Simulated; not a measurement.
# S11Se, r2SCAN: a self-consistent calculation at fixed positions

Program: an electronic-structure code (development build), plane waves with its own PAW datasets. The cell is a crystal's, with a point defect. It was generated, and needn't be a real material.

## Input

Lengths are in Å, energies in eV and positions fractional. Keys for the starting density, mixing and convergence are left out.

```yaml
crystal:
  lattice:
    - [6.201354, 3.711296, 0.078717]
    - [-4.081699, 7.331596, 0.183794]
    - [-0.00748, 0.116128, 4.64108]
  atoms:
    - { symbol: S, position: [0.126249, 0.467399, 0.296247] }
    - { symbol: S, position: [0.146003, 0.926302, 0.36259] }
    - { symbol: S, position: [0.623805, 0.204482, 0.302333] }
    - { symbol: S, position: [0.6069, 0.69318, 0.317847] }
    - { symbol: S, position: [0.009609, 0.108418, 0.648324] }
    - { symbol: S, position: [0.967698, 0.596904, 0.663849] }
    - { symbol: Se, position: [0.51388, 0.364518, 0.662322] }
    - { symbol: S, position: [0.491456, 0.861752, 0.682137] }
    - { symbol: S, position: [0.375798, 0.164216, 0.990878] }
    - { symbol: S, position: [0.36994, 0.70966, 0.988314] }
    - { symbol: S, position: [0.911952, 0.462987, 0.937997] }
    - { symbol: S, position: [0.892822, 0.951017, 0.963928] }
kpoints:
  mp_grid: { grid: [3, 2, 4], shift: [0.5, 0.0, 0.5] }
magnetization:
  spin_polarized: false
scf:
  occupations: { method: fermi_dirac }
  lower_state_search: "off"
hamiltonian:
  pseudopotentials: { kind: paw }
  xc: r2scan
basis:
  ecutwfc: 500
```

## Result

- Free energy: -15437.3107 eV per cell, -1286.4426 eV per atom (its zero depends on the PAW datasets)
- Energy extrapolated to zero smearing: -15437.3033 eV per cell
- Valence electrons: 82
- k-points at the start of the run: 12
- Spin: not polarised

Electrons near each atom are the smooth valence density's integral over a sphere (radii in Å: S 1.32, Se 1.40). The spheres may overlap, only waves up to 11 Å⁻¹ are summed, and the values aren't ionic charges.

| Atom | Electrons |
|---|---|
| S 1 | 5.17 |
| S 2 | 5.04 |
| S 3 | 5.11 |
| S 4 | 5.08 |
| S 5 | 5.23 |
| S 6 | 5.88 |
| Se 7 | 14.84 |
| S 8 | 5.22 |
| S 9 | 5.04 |
| S 10 | 5.27 |
| S 11 | 5.89 |
| S 12 | 5.14 |

Long-wave Fourier components of the smooth valence density, as its integral over the cell times exp(-iG·r), in electrons:

| h k l | d, Å | Re | Im |
|---|---|---|---|
| 0 1 0 | 8.381 | -6.17 | -5.45 |
| 1 0 0 | 7.222 | -9.37 | -0.68 |
| 1 1 0 | 5.556 | 6.38 | 4.56 |
| 1 -1 0 | 5.390 | 2.58 | -9.44 |
| 0 0 1 | 4.637 | -4.07 | 10.0 |
| 0 2 0 | 4.191 | 0.94 | 7.90 |
| 0 1 1 | 4.135 | 9.33 | -0.93 |
| 0 1 -1 | 3.984 | -2.37 | 8.22 |
| 1 0 1 | 3.940 | 2.11 | -6.59 |
| 1 0 -1 | 3.865 | 6.80 | 4.57 |
| 1 2 0 | 3.674 | 19.0 | -10.6 |
| 1 1 1 | 3.642 | -8.68 | 2.20 |
| 2 0 0 | 3.611 | 23.0 | -1.16 |
| 1 -2 0 | 3.577 | 18.4 | 9.12 |

This state isn't known to be the ground state.
